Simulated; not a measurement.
# Cu4Si2O8, PBE +U: a self-consistent calculation at fixed positions

Program: an electronic-structure code (development build), plane waves with its own PAW datasets. The cell is a known structure type with other elements put in, at an estimated volume. It was generated, and needn't be a real material.

## Input

Lengths are in Å, energies in eV and positions fractional. Keys for the starting density, mixing and convergence are left out.

```yaml
crystal:
  lattice:
    - [-3.49575655, 3.49575655, 3.22475223]
    - [3.49575655, -3.49575655, 3.22475223]
    - [3.49575655, 3.49575655, -3.22475223]
  atoms:
    - { symbol: Cu, position: [0.375, 0.282, 0.407], spin: 1.0 }
    - { symbol: Cu, position: [0.718, 0.125, 0.093], spin: 1.0 }
    - { symbol: Cu, position: [0.875, 0.968, 0.593], spin: 1.0 }
    - { symbol: Cu, position: [0.032, 0.625, 0.907], spin: 1.0 }
    - { symbol: Si, position: [0.5, 0.5, 0.0], spin: 0.0 }
    - { symbol: Si, position: [0.25, 0.75, 0.5], spin: 0.0 }
    - { symbol: O, position: [0.6266, 0.4455, 0.7969], spin: 0.0 }
    - { symbol: O, position: [0.5545, 0.3514, 0.1811], spin: 0.0 }
    - { symbol: O, position: [0.6486, 0.8297, 0.2031], spin: 0.0 }
    - { symbol: O, position: [0.1703, 0.3734, 0.8189], spin: 0.0 }
    - { symbol: O, position: [0.1234, 0.4203, 0.3189], spin: 0.0 }
    - { symbol: O, position: [0.1955, 0.8766, 0.2969], spin: 0.0 }
    - { symbol: O, position: [0.1014, 0.8045, 0.6811], spin: 0.0 }
    - { symbol: O, position: [0.5797, 0.8986, 0.7031], spin: 0.0 }
kpoints:
  mp_grid: { grid: [4, 4, 4], shift: [0.5, 0.5, 0.5] }
magnetization:
  spin_polarized: true
scf:
  occupations: { method: fermi_dirac }
hamiltonian:
  pseudopotentials: { kind: paw }
  xc: pbe
  hubbard: { projectors: atomic, sites: [{ species: Cu, l: d, u_eff: 1.58 }] }
basis:
  ecutwfc: 420
```

## Result

- Free energy: -32309.2722 eV per cell, -2307.8052 eV per atom (its zero depends on the PAW datasets)
- Energy extrapolated to zero smearing: -32309.1560 eV per cell
- Valence electrons: 132
- k-points at the start of the run: 11
- Spin: collinear
- Total spin moment of the cell: about 3.7 μB

Electrons near each atom are the smooth valence density's integral over a sphere (radii in Å: Cu 1.40, Si 1.40, O 0.95). The spheres may overlap, only waves up to 11 Å⁻¹ are summed, and the values aren't ionic charges. The spin moments are the program's own, from other spheres that don't overlap.

| Atom | Electrons | Spin moment, μB |
|---|---|---|
| Cu 1 | 18.82 | 0.55 |
| Cu 2 | 18.82 | 0.55 |
| Cu 3 | 18.82 | 0.55 |
| Cu 4 | 18.82 | 0.55 |
| Si 5 | 7.60 | 0.00 |
| Si 6 | 7.60 | 0.00 |
| O 7 | 5.83 | 0.14 |
| O 8 | 5.83 | 0.14 |
| O 9 | 5.83 | 0.14 |
| O 10 | 5.83 | 0.14 |
| O 11 | 5.83 | 0.14 |
| O 12 | 5.83 | 0.14 |
| O 13 | 5.83 | 0.14 |
| O 14 | 5.83 | 0.14 |

Long-wave Fourier components of the smooth valence density, as its integral over the cell times exp(-iG·r), in electrons:

| h k l | d, Å | Re | Im |
|---|---|---|---|
| 0 1 -1 | 4.740 | 6.63 | 6.63 |
| 1 0 0 | 4.740 | 6.63 | 6.63 |
| 0 1 0 | 4.740 | 6.63 | -6.63 |
| 1 0 -1 | 4.740 | 6.63 | -6.63 |
| 1 -1 1 | 3.496 | -35.2 | 0.00 |
| 1 -1 -1 | 3.496 | -35.2 | 0.00 |
| 0 1 1 | 2.813 | -34.3 | 0.76 |
| 0 1 -2 | 2.813 | 0.76 | 34.3 |
| 1 0 1 | 2.813 | 0.76 | 34.3 |
| 1 -2 0 | 2.813 | 0.76 | 34.3 |
| 1 -2 1 | 2.813 | -34.3 | 0.76 |
| 1 0 -2 | 2.813 | -34.3 | 0.76 |
| 2 -1 0 | 2.813 | -34.3 | -0.76 |
| 2 -1 -1 | 2.813 | 0.76 | -34.3 |

This state isn't known to be the ground state.
